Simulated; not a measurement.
# CsS, a composed functional: a self-consistent calculation at fixed positions

Program: an electronic-structure code (development build), plane waves with its own PAW datasets. The cell is a known structure type with other elements put in, then strained and with its atoms displaced. It was generated, and needn't be a real material.

## Input

Lengths are in Å, energies in eV and positions fractional. Keys for the starting density, mixing and convergence are left out.

```yaml
crystal:
  lattice:
    - [-0.044577, 3.045826, 3.158581]
    - [3.050043, -0.028244, 3.142248]
    - [2.944087, 2.923537, 0.077712]
  atoms:
    - { symbol: Cs, position: [0.96531, 0.017493, 0.013575] }
    - { symbol: S, position: [0.498802, 0.506263, 0.492785] }
kpoints:
  mp_grid: { grid: [5, 5, 5], shift: [0.5, 0.5, 0.0] }
magnetization:
  spin_polarized: false
scf:
  occupations: { method: fermi_dirac, width: 0.0556 }
  lower_state_search: "off"
hamiltonian:
  pseudopotentials: { kind: paw }
  xc: { exchange: b88, correlation: lyp }
basis:
  ecutwfc: 420
```

## Result

- Free energy: -6595.7104 eV per cell, -3297.8552 eV per atom (its zero depends on the PAW datasets)
- Energy extrapolated to zero smearing: -6595.6956 eV per cell
- Valence electrons: 15
- k-points at the start of the run: 63
- Spin: not polarised

Electrons near each atom are the smooth valence density's integral over a sphere (radii in Å: Cs 1.40, S 1.32). The spheres may overlap, only waves up to 11 Å⁻¹ are summed, and the values aren't ionic charges.

| Atom | Electrons |
|---|---|
| Cs 1 | 6.77 |
| S 2 | 5.26 |

Long-wave Fourier components of the smooth valence density, as its integral over the cell times exp(-iG·r), in electrons:

| h k l | d, Å | Re | Im |
|---|---|---|---|
| 1 0 0 | 3.584 | 0.50 | 0.84 |
| 0 1 0 | 3.558 | 0.56 | -0.30 |
| 1 1 1 | 3.510 | 0.56 | 0.04 |
| 0 0 1 | 3.394 | 0.51 | -0.46 |
| 1 1 0 | 3.110 | 6.03 | 0.25 |
| 0 1 1 | 3.016 | 5.72 | -0.56 |
| 1 0 1 | 2.995 | 5.68 | 0.53 |
| 2 1 1 | 2.192 | 2.22 | 0.28 |
| 1 2 1 | 2.188 | 2.23 | -0.12 |
| 1 -1 0 | 2.181 | 2.18 | 0.38 |
| 1 0 -1 | 2.143 | 1.97 | 0.24 |
| 0 1 -1 | 2.124 | 1.94 | -0.11 |
| 1 1 2 | 2.074 | 1.74 | 0.01 |
| 2 2 1 | 1.882 | -0.20 | 0.07 |

This state isn't known to be the ground state.
